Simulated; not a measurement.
# HgAg2Pb4, a composed functional: a self-consistent calculation at fixed positions

Program: an electronic-structure code (development build), plane waves with its own PAW datasets. The cell is a known structure type with other elements put in, at an estimated volume, with no exact symmetry. It was generated, and needn't be a real material.

## Input

Lengths are in Å, energies in eV and positions fractional. Keys for the starting density, mixing and convergence are left out.

```yaml
crystal:
  lattice:
    - [6.00403734, -0.01643393, -0.05357869]
    - [-0.01643393, 5.92212783, 0.07764581]
    - [-0.05357869, 0.07764581, 6.00622406]
  atoms:
    - { symbol: Hg, position: [0.981006, 0.978101, 0.979238] }
    - { symbol: Ag, position: [0.947254, 0.489065, 0.524705] }
    - { symbol: Ag, position: [0.48463, 0.983733, 0.511457] }
    - { symbol: Pb, position: [0.248909, 0.293381, 0.234353] }
    - { symbol: Pb, position: [0.248435, 0.743228, 0.760521] }
    - { symbol: Pb, position: [0.751713, 0.759011, 0.217693] }
    - { symbol: Pb, position: [0.730887, 0.258096, 0.754322] }
kpoints:
  mp_grid: { grid: [2, 2, 2], shift: [0, 0, 0] }
magnetization:
  spin_polarized: false
scf:
  occupations: { method: fermi_dirac }
hamiltonian:
  pseudopotentials: { kind: paw }
  xc:
    exchange: hjs_pbesol
    correlation: pbesol
    exx: { coeff: 0.195, omega: 0.278 }
basis:
  ecutwfc: 420
```

## Result

The hybrid ran on the mesh above. Its free energy and density were then corrected to a 3×3×3 mesh, by adding the change that a PBEsol run showed between the two meshes.

- Free energy: -75923.5988 eV per cell, -10846.2284 eV per atom (its zero depends on the PAW datasets)
- Valence electrons: 114
- k-points at the start of the run: 8
- Spin: not polarised

Electrons near each atom are the smooth valence density's integral over a sphere (radii in Å: Hg 1.40, Ag 1.40, Pb 1.40). The spheres may overlap, only waves up to 11 Å⁻¹ are summed, and the values aren't ionic charges.

| Atom | Electrons |
|---|---|
| Hg 1 | 19.05 |
| Ag 2 | 18.38 |
| Ag 3 | 18.26 |
| Pb 4 | 11.94 |
| Pb 5 | 12.16 |
| Pb 6 | 12.21 |
| Pb 7 | 12.27 |

Long-wave Fourier components of the smooth valence density, as its integral over the cell times exp(-iG·r), in electrons:

| h k l | d, Å | Re | Im |
|---|---|---|---|
| 0 0 1 | 6.004 | -11.7 | 6.44 |
| 1 0 0 | 6.003 | 15.5 | 5.89 |
| 0 1 0 | 5.921 | 13.7 | 3.38 |
| 1 0 -1 | 4.283 | 17.3 | -2.87 |
| 0 1 1 | 4.271 | 15.1 | 4.97 |
| 1 -1 0 | 4.226 | -14.8 | -2.34 |
| 1 0 1 | 4.208 | 15.2 | 0.90 |
| 1 1 0 | 4.205 | -13.7 | -0.58 |
| 0 1 -1 | 4.162 | 14.9 | 1.12 |
| 1 -1 -1 | 3.508 | 38.3 | 38.4 |
| 1 1 1 | 3.454 | 39.9 | 44.0 |
| 1 1 -1 | 3.434 | 35.2 | -20.0 |
| 1 -1 1 | 3.407 | 46.4 | -30.6 |
| 0 0 2 | 3.002 | 7.51 | -5.49 |

This state isn't known to be the ground state.
